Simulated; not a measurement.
# TlSr, r2SCAN with spin-orbit coupling: a self-consistent calculation at fixed positions

Program: an electronic-structure code (development build), plane waves with its own PAW datasets. The cell is a known structure type with other elements put in, at an estimated volume. It was generated, and needn't be a real material.

## Input

Lengths are in Å, energies in eV and positions fractional. Keys for the starting density, mixing and convergence are left out.

```yaml
crystal:
  lattice:
    - [4.089742, 0.0, 0.0]
    - [0.0, 4.089742, 0.0]
    - [0.0, 0.0, 4.089742]
  atoms:
    - { symbol: Tl, position: [0.0, 0.0, 0.0] }
    - { symbol: Sr, position: [0.5, 0.5, 0.5] }
kpoints:
  mp_grid: { grid: [5, 5, 5], shift: [0.0, 0.0, 0.0] }
magnetization:
  noncollinear: true
  spin_orbit: true
scf:
  occupations: { method: fermi_dirac }
hamiltonian:
  pseudopotentials: { kind: paw_fr }
  xc: r2scan
basis:
  ecutwfc: 500
```

## Result

- Free energy: -14977.5836 eV per cell, -7488.7918 eV per atom (its zero depends on the PAW datasets)
- Energy extrapolated to zero smearing: -14977.5609 eV per cell
- Valence electrons: 23
- k-points at the start of the run: 10
- Spin: spinor wavefunctions, with every site's spin moment under 0.01 μB

Electrons near each atom are the smooth valence density's integral over a sphere (radii in Å: Tl 1.40, Sr 1.40). The spheres may overlap, only waves up to 11 Å⁻¹ are summed, and the values aren't ionic charges.

| Atom | Electrons |
|---|---|
| Tl 1 | 11.35 |
| Sr 2 | 7.99 |

Long-wave Fourier components of the smooth valence density, as its integral over the cell times exp(-iG·r), in electrons:

| h k l | d, Å | Re | Im |
|---|---|---|---|
| 0 0 1 | 4.090 | 2.96 | 0.00 |
| 0 1 0 | 4.090 | 2.96 | 0.00 |
| 1 0 0 | 4.090 | 2.96 | 0.00 |
| 0 1 1 | 2.892 | 11.0 | 0.00 |
| 0 1 -1 | 2.892 | 11.0 | 0.00 |
| 1 0 1 | 2.892 | 11.0 | 0.00 |
| 1 0 -1 | 2.892 | 11.0 | 0.00 |
| 1 1 0 | 2.892 | 11.0 | 0.00 |
| 1 -1 0 | 2.892 | 11.0 | 0.00 |
| 1 1 1 | 2.361 | 1.61 | 0.00 |
| 1 1 -1 | 2.361 | 1.61 | 0.00 |
| 1 -1 1 | 2.361 | 1.61 | 0.00 |
| 1 -1 -1 | 2.361 | 1.61 | 0.00 |
| 0 0 2 | 2.045 | 6.40 | 0.00 |

This state isn't known to be the ground state.
